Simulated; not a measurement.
# La2PdO4, PBE: a self-consistent calculation at fixed positions

Program: an electronic-structure code (development build), plane waves with its own PAW datasets. The cell matches entry 1000483 of the Crystallography Open Database, at 1.030 times its volume per atom.

## Input

Lengths are in Å, energies in eV and positions fractional. Keys for the starting density, mixing and convergence are left out.

```yaml
crystal:
  lattice:
    - [0.0, 4.094832, 0.0]
    - [4.094832, 0.0, 0.0]
    - [2.047416, 2.047416, -6.371983]
  atoms:
    - { symbol: La, position: [0.351, 0.351, 0.298] }
    - { symbol: La, position: [0.649, 0.649, 0.702] }
    - { symbol: Pd, position: [0.0, 0.0, 0.0] }
    - { symbol: O, position: [0.5, 0.0, 0.0] }
    - { symbol: O, position: [0.0, 0.5, 0.0] }
    - { symbol: O, position: [0.75, 0.25, 0.5] }
    - { symbol: O, position: [0.25, 0.75, 0.5] }
kpoints:
  mp_grid: { grid: [5, 5, 3], shift: [0.5, 0.5, 0.0] }
magnetization:
  spin_polarized: false
scf:
  occupations: { method: fermi_dirac }
  lower_state_search: "off"
hamiltonian:
  pseudopotentials: { kind: paw }
  xc: pbe
basis:
  ecutwfc: 420
```

## Result

- Free energy: -21750.8354 eV per cell, -3107.2622 eV per atom (its zero depends on the PAW datasets)
- Energy extrapolated to zero smearing: -21750.7942 eV per cell
- Valence electrons: 64
- k-points at the start of the run: 24
- Spin: not polarised

Electrons near each atom are the smooth valence density's integral over a sphere (radii in Å: La 1.40, Pd 1.40, O 0.95). The spheres may overlap, only waves up to 11 Å⁻¹ are summed, and the values aren't ionic charges.

| Atom | Electrons |
|---|---|
| La 1 | 8.24 |
| La 2 | 8.24 |
| Pd 3 | 17.49 |
| O 4 | 5.63 |
| O 5 | 5.63 |
| O 6 | 5.68 |
| O 7 | 5.68 |

Long-wave Fourier components of the smooth valence density, as its integral over the cell times exp(-iG·r), in electrons:

| h k l | d, Å | Re | Im |
|---|---|---|---|
| 0 0 1 | 6.372 | 10.9 | 0.00 |
| 0 1 0 | 3.898 | 6.72 | 0.00 |
| 0 1 1 | 3.898 | 6.72 | 0.00 |
| 1 0 0 | 3.898 | 6.72 | 0.00 |
| 1 0 1 | 3.898 | 6.72 | 0.00 |
| 0 0 2 | 3.186 | 23.4 | 0.00 |
| 0 1 2 | 2.948 | 18.8 | 0.00 |
| 0 1 -1 | 2.948 | 18.8 | 0.00 |
| 1 0 2 | 2.948 | 18.8 | 0.00 |
| 1 0 -1 | 2.948 | 18.8 | 0.00 |
| 1 1 1 | 2.896 | 1.19 | 0.00 |
| 1 -1 0 | 2.896 | 1.19 | 0.00 |
| 1 1 0 | 2.636 | 8.66 | 0.00 |
| 1 1 2 | 2.636 | 8.66 | 0.00 |

This state isn't known to be the ground state.
